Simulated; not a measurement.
# CaCl2Bi2, r2SCAN: a self-consistent calculation at fixed positions

Program: an electronic-structure code (development build), plane waves with its own PAW datasets. The cell is a known structure type with other elements put in, at an estimated volume. It was generated, and needn't be a real material.

## Input

Lengths are in Å, energies in eV and positions fractional. Keys for the starting density, mixing and convergence are left out.

```yaml
crystal:
  lattice:
    - [4.93412, 0.0, 0.0]
    - [-2.46706, 4.273076, 0.0]
    - [0.0, 0.0, 7.992196]
  atoms:
    - { symbol: Ca, position: [0.0, 0.0, 0.0] }
    - { symbol: Cl, position: [0.3333, 0.6667, 0.6301] }
    - { symbol: Cl, position: [0.6667, 0.3333, 0.3699] }
    - { symbol: Bi, position: [0.3333, 0.6667, 0.2413] }
    - { symbol: Bi, position: [0.6667, 0.3333, 0.7587] }
kpoints:
  mp_grid: { grid: [4, 4, 3], shift: [0.0, 0.0, 0.5] }
magnetization:
  spin_polarized: false
scf:
  occupations: { method: fermi_dirac }
  lower_state_search: "off"
hamiltonian:
  pseudopotentials: { kind: paw }
  xc: r2scan
basis:
  ecutwfc: 500
```

## Result

- Free energy: -28811.5054 eV per cell, -5762.3011 eV per atom (its zero depends on the PAW datasets)
- Energy extrapolated to zero smearing: -28811.4000 eV per cell
- Valence electrons: 54
- k-points at the start of the run: 17
- Spin: not polarised

Electrons near each atom are the smooth valence density's integral over a sphere (radii in Å: Ca 1.40, Cl 1.28, Bi 1.40). The spheres may overlap, only waves up to 11 Å⁻¹ are summed, and the values aren't ionic charges.

| Atom | Electrons |
|---|---|
| Ca 1 | 8.32 |
| Cl 2 | 6.13 |
| Cl 3 | 6.13 |
| Bi 4 | 12.67 |
| Bi 5 | 12.67 |

Long-wave Fourier components of the smooth valence density, as its integral over the cell times exp(-iG·r), in electrons:

| h k l | d, Å | Re | Im |
|---|---|---|---|
| 0 0 1 | 7.992 | 1.61 | 0.00 |
| 0 1 0 | 4.273 | -8.60 | 0.00 |
| 1 0 0 | 4.273 | -8.60 | 0.00 |
| 1 -1 0 | 4.273 | -8.62 | 0.00 |
| 0 0 2 | 3.996 | -13.7 | 0.00 |
| 0 1 1 | 3.768 | 19.9 | 0.00 |
| 0 1 -1 | 3.768 | -1.94 | 0.00 |
| 1 0 1 | 3.768 | -1.94 | 0.00 |
| 1 0 -1 | 3.768 | 19.9 | 0.00 |
| 1 -1 1 | 3.768 | 19.9 | 0.00 |
| 1 -1 -1 | 3.768 | -1.93 | 0.00 |
| 0 1 2 | 2.919 | 20.5 | 0.00 |
| 0 1 -2 | 2.919 | 5.96 | 0.00 |
| 1 0 2 | 2.919 | 5.96 | 0.00 |

This state isn't known to be the ground state.
